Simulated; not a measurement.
# Bi2H6, a composed functional: a self-consistent calculation at fixed positions

Program: an electronic-structure code (development build), plane waves with its own PAW datasets. The cell is a known structure type with other elements put in, then strained and with its atoms displaced. It was generated, and needn't be a real material.

## Input

Lengths are in Å, energies in eV and positions fractional. Keys for the starting density, mixing and convergence are left out.

```yaml
crystal:
  lattice:
    - [2.234242, 3.778419, 0.088524]
    - [-2.18528, 3.75015, -0.010821]
    - [0.175807, 0.079391, 7.728879]
  atoms:
    - { symbol: Bi, position: [0.33294, 0.349249, 0.267376] }
    - { symbol: Bi, position: [0.640022, 0.650665, 0.772069] }
    - { symbol: H, position: [0.976024, 0.04645, 0.227151] }
    - { symbol: H, position: [0.989536, 0.99702, 0.743257] }
    - { symbol: H, position: [0.359324, 0.327913, 0.593157] }
    - { symbol: H, position: [0.650024, 0.654186, 0.088634] }
    - { symbol: H, position: [0.339582, 0.332151, 0.913313] }
    - { symbol: H, position: [0.687608, 0.675604, 0.419067] }
kpoints:
  mp_grid: { grid: [5, 5, 3], shift: [0.0, 0.0, 0.5] }
magnetization:
  spin_polarized: false
scf:
  occupations: { method: fermi_dirac }
  lower_state_search: "off"
hamiltonian:
  pseudopotentials: { kind: paw }
  xc: { exchange: r2scan, correlation: pbesol }
basis:
  ecutwfc: 500
```

## Result

- Free energy: -24940.4155 eV per cell, -3117.5519 eV per atom (its zero depends on the PAW datasets)
- Energy extrapolated to zero smearing: -24940.3930 eV per cell
- Valence electrons: 36
- k-points at the start of the run: 38
- Spin: not polarised

Electrons near each atom are the smooth valence density's integral over a sphere (radii in Å: Bi 1.40, H 0.66). The spheres may overlap, only waves up to 11 Å⁻¹ are summed, and the values aren't ionic charges.

| Atom | Electrons |
|---|---|
| Bi 1 | 12.33 |
| Bi 2 | 12.34 |
| H 3 | 0.56 |
| H 4 | 0.56 |
| H 5 | 0.55 |
| H 6 | 0.55 |
| H 7 | 0.56 |
| H 8 | 0.55 |

Long-wave Fourier components of the smooth valence density, as its integral over the cell times exp(-iG·r), in electrons:

| h k l | d, Å | Re | Im |
|---|---|---|---|
| 0 0 1 | 7.722 | 0.47 | 0.02 |
| 0 0 2 | 3.861 | -18.7 | 4.38 |
| 1 0 0 | 3.829 | -11.0 | -0.62 |
| 0 1 0 | 3.789 | -11.2 | -0.27 |
| 1 1 0 | 3.764 | -6.15 | -0.50 |
| 1 0 1 | 3.500 | -13.4 | 0.32 |
| 0 1 -1 | 3.440 | 12.9 | 1.61 |
| 1 1 1 | 3.410 | 15.1 | -0.73 |
| 1 0 -1 | 3.365 | 12.3 | 2.89 |
| 0 1 1 | 3.364 | -12.9 | 1.70 |
| 1 1 -1 | 3.357 | -14.2 | -3.62 |
| 1 0 2 | 2.788 | 5.75 | -1.34 |
| 0 1 -2 | 2.744 | 6.53 | 2.51 |
| 1 1 2 | 2.723 | 3.02 | -1.26 |

This state isn't known to be the ground state.
